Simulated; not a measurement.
# F6PtMn, r2SCAN +U: a self-consistent calculation at fixed positions

Program: an electronic-structure code (development build), plane waves with its own PAW datasets. The cell is strained, with displaced atoms. It was generated, and needn't be a real material.

## Input

Lengths are in Å, energies in eV and positions fractional. Keys for the starting density, mixing and convergence are left out.

```yaml
crystal:
  lattice:
    - [5.096777, -0.043424, 0.023673]
    - [-2.585995, 4.426723, -0.011248]
    - [0.047131, -2.936037, 4.809785]
  atoms:
    - { symbol: F, position: [0.259935, 0.892887, 0.728325] }
    - { symbol: F, position: [0.873867, 0.101855, 0.767794] }
    - { symbol: F, position: [0.608493, 0.438463, 0.754082] }
    - { symbol: F, position: [0.761794, 0.089842, 0.23169] }
    - { symbol: F, position: [0.158641, 0.904485, 0.245897] }
    - { symbol: F, position: [0.305982, 0.4987, 0.268561] }
    - { symbol: Pt, position: [0.96965, 0.964929, 0.956237] }
    - { symbol: Mn, position: [0.489177, 0.988017, 0.50957] }
kpoints:
  mp_grid: { grid: [4, 5, 4], shift: [0.5, 0.0, 0.5] }
magnetization:
  spin_polarized: true
scf:
  occupations: { method: fermi_dirac }
hamiltonian:
  pseudopotentials: { kind: paw }
  xc: r2scan
  hubbard:
    projectors: all-electron-ortho-atomic
    sites: [{ species: Mn, l: d, u_eff: 3.34 }]
basis:
  ecutwfc: 500
```

## Result

- Free energy: -21295.1567 eV per cell, -2661.8946 eV per atom (its zero depends on the PAW datasets)
- Energy extrapolated to zero smearing: -21295.1464 eV per cell
- Valence electrons: 75
- k-points at the start of the run: 40
- Spin: collinear
- Total spin moment of the cell: about 5.0 μB

Electrons near each atom are the smooth valence density's integral over a sphere (radii in Å: F 0.96, Pt 1.40, Mn 1.40). The spheres may overlap, only waves up to 11 Å⁻¹ are summed, and the values aren't ionic charges. The spin moments are the program's own, from other spheres that don't overlap.

| Atom | Electrons | Spin moment, μB |
|---|---|---|
| F 1 | 6.85 | 0.03 |
| F 2 | 6.96 | 0.02 |
| F 3 | 6.79 | 0.04 |
| F 4 | 6.76 | 0.02 |
| F 5 | 6.74 | 0.02 |
| F 6 | 6.75 | 0.01 |
| Pt 7 | 17.65 | 0.27 |
| Mn 8 | 15.32 | 3.52 |

Eigenvalues of the Hubbard occupation matrices (spin up; spin down):

- Mn 8 3d: 0.70 0.96 0.99 0.99 0.99; 0.04 0.04 0.05 0.09 0.13

Long-wave Fourier components of the smooth valence density, as its integral over the cell times exp(-iG·r), in electrons:

| h k l | d, Å | Re | Im |
|---|---|---|---|
| 0 0 1 | 4.810 | 1.43 | 4.41 |
| 1 -1 0 | 4.238 | 0.23 | 0.81 |
| 0 1 -1 | 4.212 | 0.38 | -3.40 |
| 1 0 0 | 4.200 | 2.05 | -1.11 |
| 1 -1 1 | 3.797 | 32.3 | 3.80 |
| 0 1 0 | 3.760 | 31.5 | 1.65 |
| 1 0 -1 | 3.730 | 31.1 | 5.55 |
| 1 0 1 | 2.796 | 13.3 | 4.67 |
| 0 1 -2 | 2.790 | 11.0 | 3.22 |
| 1 -1 -1 | 2.790 | 11.8 | -2.18 |
| 1 -2 1 | 2.563 | 3.66 | 1.49 |
| 2 -1 0 | 2.548 | 7.54 | 6.57 |
| 1 1 -1 | 2.526 | 7.13 | 0.30 |
| 1 -1 2 | 2.429 | -2.73 | 6.80 |

This state isn't known to be the ground state.
